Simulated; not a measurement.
# Si2Re, PBE: a self-consistent calculation at fixed positions

Program: an electronic-structure code (development build), plane waves with its own PAW datasets. The cell is strained, with displaced atoms. It was generated, and needn't be a real material.

## Input

Lengths are in Å, energies in eV and positions fractional. Keys for the starting density, mixing and convergence are left out.

```yaml
crystal:
  lattice:
    - [-0.044366, 3.151561, 0.017634]
    - [3.168579, -0.044141, 0.033828]
    - [1.520595, 1.53218, -3.797909]
  atoms:
    - { symbol: Si, position: [0.324882, 0.31623, 0.327345] }
    - { symbol: Si, position: [0.70849, 0.634166, 0.66382] }
    - { symbol: Re, position: [0.010661, 0.007994, 0.991721] }
kpoints:
  mp_grid: { grid: [6, 6, 5], shift: [0.5, 0.0, 0.5] }
magnetization:
  spin_polarized: false
scf:
  occupations: { method: fermi_dirac }
  lower_state_search: "off"
hamiltonian:
  pseudopotentials: { kind: paw }
  xc: pbe
basis:
  ecutwfc: 420
```

## Result

- Free energy: -12139.9969 eV per cell, -4046.6656 eV per atom (its zero depends on the PAW datasets)
- Energy extrapolated to zero smearing: -12139.9713 eV per cell
- Valence electrons: 23
- k-points at the start of the run: 90
- Spin: not polarised

Electrons near each atom are the smooth valence density's integral over a sphere (radii in Å: Si 1.40, Re 1.40). The spheres may overlap, only waves up to 11 Å⁻¹ are summed, and the values aren't ionic charges.

| Atom | Electrons |
|---|---|
| Si 1 | 4.06 |
| Si 2 | 4.07 |
| Re 3 | 14.11 |

Long-wave Fourier components of the smooth valence density, as the integral over the cell of the density times exp(-iG·r), in electrons:

| h k l | d, Å | Re | Im |
|---|---|---|---|
| 0 0 1 | 3.823 | 8.42 | 0.49 |
| 0 1 0 | 2.949 | 7.02 | -0.62 |
| 1 0 0 | 2.925 | 7.35 | -0.46 |
| 0 1 1 | 2.904 | 7.10 | -0.18 |
| 1 0 1 | 2.901 | 6.72 | -0.01 |
| 1 -1 0 | 2.266 | 6.23 | -0.24 |
| 1 1 1 | 2.203 | 5.80 | -0.32 |
| 0 1 -1 | 2.007 | 4.55 | -0.45 |
| 1 0 -1 | 1.993 | 4.45 | -0.54 |
| 1 0 2 | 1.970 | 4.32 | 0.16 |
| 0 1 2 | 1.965 | 4.27 | 0.23 |
| 1 -1 1 | 1.955 | 4.31 | 0.14 |
| 1 -1 -1 | 1.943 | 4.24 | -0.30 |
| 1 1 0 | 1.928 | 4.16 | -0.49 |

This state isn't known to be the ground state.
